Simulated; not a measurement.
# PdF6Rb2K, PBE: a self-consistent calculation at fixed positions

Program: an electronic-structure code (development build), plane waves with its own PAW datasets. The cell is a known structure type with other elements put in, then strained and with its atoms displaced. It was generated, and needn't be a real material.

## Input

Lengths are in Å, energies in eV and positions fractional. Keys for the starting density, mixing and convergence are left out.

```yaml
crystal:
  lattice:
    - [0.057989, 4.304599, 4.349449]
    - [4.257284, 0.051886, 4.355552]
    - [4.293086, 4.346504, 0.016084]
  atoms:
    - { symbol: Pd, position: [0.998628, 0.983117, 0.989898] }
    - { symbol: F, position: [0.793733, 0.246606, 0.188865] }
    - { symbol: F, position: [0.220762, 0.791609, 0.196086] }
    - { symbol: F, position: [0.195531, 0.770648, 0.79062] }
    - { symbol: F, position: [0.732763, 0.245533, 0.787155] }
    - { symbol: F, position: [0.211711, 0.244152, 0.7762] }
    - { symbol: F, position: [0.786799, 0.759615, 0.217676] }
    - { symbol: Rb, position: [0.210847, 0.266112, 0.276686] }
    - { symbol: Rb, position: [0.73323, 0.756406, 0.765794] }
    - { symbol: K, position: [0.520897, 0.502807, 0.467265] }
kpoints:
  mp_grid: { grid: [4, 4, 4], shift: [0.5, 0.5, 0.0] }
magnetization:
  spin_polarized: false
scf:
  occupations: { method: fermi_dirac }
  lower_state_search: "off"
hamiltonian:
  pseudopotentials: { kind: paw }
  xc: pbe
basis:
  ecutwfc: 420
```

## Result

- Free energy: -19898.8574 eV per cell, -1989.8857 eV per atom (its zero depends on the PAW datasets)
- Energy extrapolated to zero smearing: -19898.7747 eV per cell
- Valence electrons: 87
- k-points at the start of the run: 32
- Spin: not polarised

Electrons near each atom are the smooth valence density's integral over a sphere (radii in Å: Pd 1.40, F 0.96, Rb 1.40, K 1.40). The spheres may overlap, only waves up to 11 Å⁻¹ are summed, and the values aren't ionic charges.

| Atom | Electrons |
|---|---|
| Pd 1 | 18.49 |
| F 2 | 6.73 |
| F 3 | 6.78 |
| F 4 | 6.83 |
| F 5 | 6.71 |
| F 6 | 6.70 |
| F 7 | 6.78 |
| Rb 8 | 7.47 |
| Rb 9 | 7.46 |
| K 10 | 8.06 |

Long-wave Fourier components of the smooth valence density, as its integral over the cell times exp(-iG·r), in electrons:

| h k l | d, Å | Re | Im |
|---|---|---|---|
| 1 1 1 | 5.010 | 12.3 | 2.43 |
| 0 0 1 | 4.985 | 17.7 | 0.11 |
| 0 1 0 | 4.929 | 10.8 | 1.31 |
| 1 0 0 | 4.919 | 16.2 | 1.45 |
| 1 1 0 | 4.344 | 21.4 | -0.41 |
| 1 0 1 | 4.299 | 22.2 | 0.19 |
| 0 1 1 | 4.245 | 22.1 | 5.11 |
| 2 1 1 | 3.059 | 14.6 | 1.23 |
| 1 1 2 | 3.054 | 15.8 | 0.66 |
| 0 1 -1 | 3.052 | 15.0 | 0.62 |
| 1 2 1 | 3.044 | 13.9 | 2.33 |
| 1 0 -1 | 3.029 | 15.9 | 1.66 |
| 1 -1 0 | 2.988 | 14.7 | -3.18 |
| 2 2 1 | 2.622 | 1.13 | 3.41 |

This state isn't known to be the ground state.
